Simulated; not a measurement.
# Am2P2, PBE: a self-consistent calculation at fixed positions

Program: an electronic-structure code (development build), plane waves with its own PAW datasets. The cell is a known structure type with other elements put in, at an estimated volume. It was generated, and needn't be a real material.

## Input

Lengths are in Å, energies in eV and positions fractional. Keys for the starting density, mixing and convergence are left out.

```yaml
crystal:
  lattice:
    - [0.0, 5.79864713, 5.79864713]
    - [2.89932356, 0.0, 2.89932356]
    - [2.89932356, 2.89932356, 0.0]
  atoms:
    - { symbol: Am, position: [0.25, 0.5, 0.5] }
    - { symbol: Am, position: [0.75, 0.5, 0.5] }
    - { symbol: P, position: [0.0, 0.0, 0.0] }
    - { symbol: P, position: [0.5, 0.0, 0.0] }
kpoints:
  mp_grid: { grid: [3, 5, 5], shift: [0.5, 0.5, 0.5] }
magnetization:
  spin_polarized: true
scf:
  occupations: { method: fermi_dirac }
hamiltonian:
  pseudopotentials: { kind: paw }
  xc: pbe
basis:
  ecutwfc: 420
```

## Result

- Free energy: -32746.4979 eV per cell, -8186.6245 eV per atom (its zero depends on the PAW datasets)
- Energy extrapolated to zero smearing: -32746.3955 eV per cell
- Valence electrons: 44
- k-points at the start of the run: 24
- Spin: collinear
- Total spin moment of the cell: about 12.0 μB

Electrons near each atom are the smooth valence density's integral over a sphere (radii in Å: Am 1.40, P 1.39). The spheres may overlap, only waves up to 11 Å⁻¹ are summed, and the values aren't ionic charges. The spin moments are the program's own, from other spheres that don't overlap.

| Atom | Electrons | Spin moment, μB |
|---|---|---|
| Am 1 | 14.32 | 5.86 |
| Am 2 | 14.32 | 5.86 |
| P 3 | 4.59 | -0.26 |
| P 4 | 4.59 | -0.26 |

Long-wave Fourier components of the smooth valence density, as the integral over the cell of the density times exp(-iG·r), in electrons:

| h k l | d, Å | Re | Im |
|---|---|---|---|
| 2 0 0 | 3.348 | -14.7 | 0.00 |
| 0 0 1 | 3.348 | -14.7 | 0.00 |
| 2 1 1 | 3.348 | -14.7 | 0.00 |
| 0 1 0 | 3.348 | -14.7 | 0.00 |
| 0 1 1 | 2.899 | 19.9 | 0.00 |
| 2 0 1 | 2.899 | 19.9 | 0.00 |
| 2 1 0 | 2.899 | 19.9 | 0.00 |
| 4 1 1 | 2.050 | 10.5 | 0.00 |
| 2 0 -1 | 2.050 | 10.5 | 0.00 |
| 2 -1 0 | 2.050 | 10.5 | 0.00 |
| 2 1 2 | 2.050 | 10.5 | 0.00 |
| 2 2 1 | 2.050 | 10.5 | 0.00 |
| 0 1 -1 | 2.050 | 10.5 | 0.00 |
| 4 1 0 | 1.748 | -6.92 | 0.00 |

This state isn't known to be the ground state. An open f shell has many self-consistent states, and a run often ends in a higher one.
